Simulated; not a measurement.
# Zn6In3La2, a composed functional: a self-consistent calculation at fixed positions

Program: an electronic-structure code (development build), plane waves with its own PAW datasets. The cell is a known structure type with other elements put in, at an estimated volume. It was generated, and needn't be a real material.

## Input

Lengths are in Å, energies in eV and positions fractional. Keys for the starting density, mixing and convergence are left out.

```yaml
crystal:
  lattice:
    - [7.933871, 0.0, 0.0]
    - [-3.966935, 6.870937, 0.0]
    - [0.0, 0.0, 4.270754]
  atoms:
    - { symbol: Zn, position: [0.188, 0.0, 0.0] }
    - { symbol: Zn, position: [0.812, 0.812, 0.0] }
    - { symbol: Zn, position: [0.0, 0.188, 0.0] }
    - { symbol: In, position: [0.3775, 0.0, 0.5] }
    - { symbol: In, position: [0.6225, 0.6225, 0.5] }
    - { symbol: In, position: [0.0, 0.3775, 0.5] }
    - { symbol: La, position: [0.3333, 0.6667, 0.0] }
    - { symbol: La, position: [0.6667, 0.3333, 0.0] }
    - { symbol: Zn, position: [0.7089, 0.0, 0.5] }
    - { symbol: Zn, position: [0.2911, 0.2911, 0.5] }
    - { symbol: Zn, position: [0.0, 0.7089, 0.5] }
kpoints:
  mp_grid: { grid: [3, 3, 4], shift: [0.0, 0.0, 0.5] }
magnetization:
  spin_polarized: false
scf:
  occupations: { method: fermi_dirac }
  lower_state_search: "off"
hamiltonian:
  pseudopotentials: { kind: paw }
  xc: { exchange: { b88: 0.48, rpbe: 0.52 }, correlation: pbesol }
basis:
  ecutwfc: 420
```

## Result

- Free energy: -49411.1298 eV per cell, -4491.9209 eV per atom (its zero depends on the PAW datasets)
- Energy extrapolated to zero smearing: -49411.0425 eV per cell
- Valence electrons: 133
- k-points at the start of the run: 8
- Spin: not polarised

Electrons near each atom are the smooth valence density's integral over a sphere (radii in Å: Zn 1.40, In 1.40, La 1.40). The spheres may overlap, only waves up to 11 Å⁻¹ are summed, and the values aren't ionic charges.

| Atom | Electrons |
|---|---|
| Zn 1 | 11.37 |
| Zn 2 | 11.37 |
| Zn 3 | 11.37 |
| In 4 | 11.78 |
| In 5 | 11.78 |
| In 6 | 11.78 |
| La 7 | 8.22 |
| La 8 | 8.22 |
| Zn 9 | 11.24 |
| Zn 10 | 11.24 |
| Zn 11 | 11.24 |

Long-wave Fourier components of the smooth valence density, as its integral over the cell times exp(-iG·r), in electrons:

| h k l | d, Å | Re | Im |
|---|---|---|---|
| 1 0 0 | 6.871 | 11.1 | 0.00 |
| 0 1 0 | 6.871 | 11.1 | 0.00 |
| 1 -1 0 | 6.871 | 11.1 | 0.00 |
| 0 0 1 | 4.271 | -16.4 | 0.00 |
| 1 1 0 | 3.967 | -14.2 | -10.0 |
| 2 -1 0 | 3.967 | -14.2 | 10.0 |
| 1 -2 0 | 3.967 | -14.2 | -10.0 |
| 1 0 1 | 3.627 | 10.4 | 0.00 |
| 1 0 -1 | 3.627 | 10.4 | 0.00 |
| 0 1 1 | 3.627 | 10.4 | 0.00 |
| 0 1 -1 | 3.627 | 10.4 | 0.00 |
| 1 -1 1 | 3.627 | 10.4 | 0.00 |
| 1 -1 -1 | 3.627 | 10.4 | 0.00 |
| 2 0 0 | 3.436 | -6.39 | 0.00 |

This state isn't known to be the ground state.
